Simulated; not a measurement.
# Ag4P6Br2, PBE: a self-consistent calculation at fixed positions

Program: an electronic-structure code (development build), plane waves with its own PAW datasets. The cell is a known structure type with other elements put in, then strained and with its atoms displaced. It was generated, and needn't be a real material.

## Input

Lengths are in Å, energies in eV and positions fractional. Keys for the starting density, mixing and convergence are left out.

```yaml
crystal:
  lattice:
    - [3.848843, 4.419565, -0.003912]
    - [3.844812, -4.416015, 0.104688]
    - [1.357884, 0.09108, -7.393509]
  atoms:
    - { symbol: Ag, position: [0.130941, 0.864974, 0.981793] }
    - { symbol: Ag, position: [0.833412, 0.152459, 0.495278] }
    - { symbol: Ag, position: [0.638073, 0.357055, 0.897691] }
    - { symbol: Ag, position: [0.350378, 0.640942, 0.374265] }
    - { symbol: P, position: [0.139876, 0.100308, 0.706413] }
    - { symbol: P, position: [0.08463, 0.157815, 0.18901] }
    - { symbol: P, position: [0.024759, 0.440724, 0.944031] }
    - { symbol: P, position: [0.469633, 0.999284, 0.468315] }
    - { symbol: P, position: [0.442978, 0.306096, 0.243912] }
    - { symbol: P, position: [0.301533, 0.392223, 0.737424] }
    - { symbol: Br, position: [0.625036, 0.899824, 0.963369] }
    - { symbol: Br, position: [0.896336, 0.655449, 0.461245] }
kpoints:
  mp_grid: { grid: [3, 3, 3], shift: [0.0, 0.5, 0.0] }
magnetization:
  spin_polarized: false
scf:
  occupations: { method: fermi_dirac }
  lower_state_search: "off"
hamiltonian:
  pseudopotentials: { kind: paw }
  xc: pbe
basis:
  ecutwfc: 420
```

## Result

- Free energy: -40460.2128 eV per cell, -3371.6844 eV per atom (its zero depends on the PAW datasets)
- Energy extrapolated to zero smearing: -40460.0919 eV per cell
- Valence electrons: 120
- k-points at the start of the run: 14
- Spin: not polarised

Electrons near each atom are the smooth valence density's integral over a sphere (radii in Å: Ag 1.40, P 1.39, Br 1.40). The spheres may overlap, only waves up to 11 Å⁻¹ are summed, and the values aren't ionic charges.

| Atom | Electrons |
|---|---|
| Ag 1 | 18.16 |
| Ag 2 | 18.19 |
| Ag 3 | 18.16 |
| Ag 4 | 18.17 |
| P 5 | 4.96 |
| P 6 | 4.49 |
| P 7 | 4.72 |
| P 8 | 4.65 |
| P 9 | 4.55 |
| P 10 | 5.11 |
| Br 11 | 6.04 |
| Br 12 | 6.03 |

Long-wave Fourier components of the smooth valence density, as its integral over the cell times exp(-iG·r), in electrons:

| h k l | d, Å | Re | Im |
|---|---|---|---|
| 0 0 1 | 7.409 | 1.70 | 0.22 |
| 0 1 0 | 5.764 | 2.17 | -5.96 |
| 1 0 0 | 5.745 | 0.47 | -2.14 |
| 1 0 1 | 4.891 | -11.2 | -2.74 |
| 0 1 1 | 4.817 | 14.6 | 4.97 |
| 1 -1 0 | 4.417 | -10.7 | -0.70 |
| 0 1 -1 | 4.322 | -12.0 | 2.01 |
| 1 0 -1 | 4.255 | 12.0 | -8.23 |
| 1 -1 1 | 3.835 | 21.1 | -37.7 |
| 1 1 0 | 3.793 | 44.2 | 3.61 |
| 1 -1 -1 | 3.754 | -11.8 | -40.0 |
| 0 0 2 | 3.704 | 34.4 | 34.7 |
| 1 1 1 | 3.632 | 2.11 | -3.62 |
| 1 0 2 | 3.338 | 12.4 | -1.51 |

This state isn't known to be the ground state.
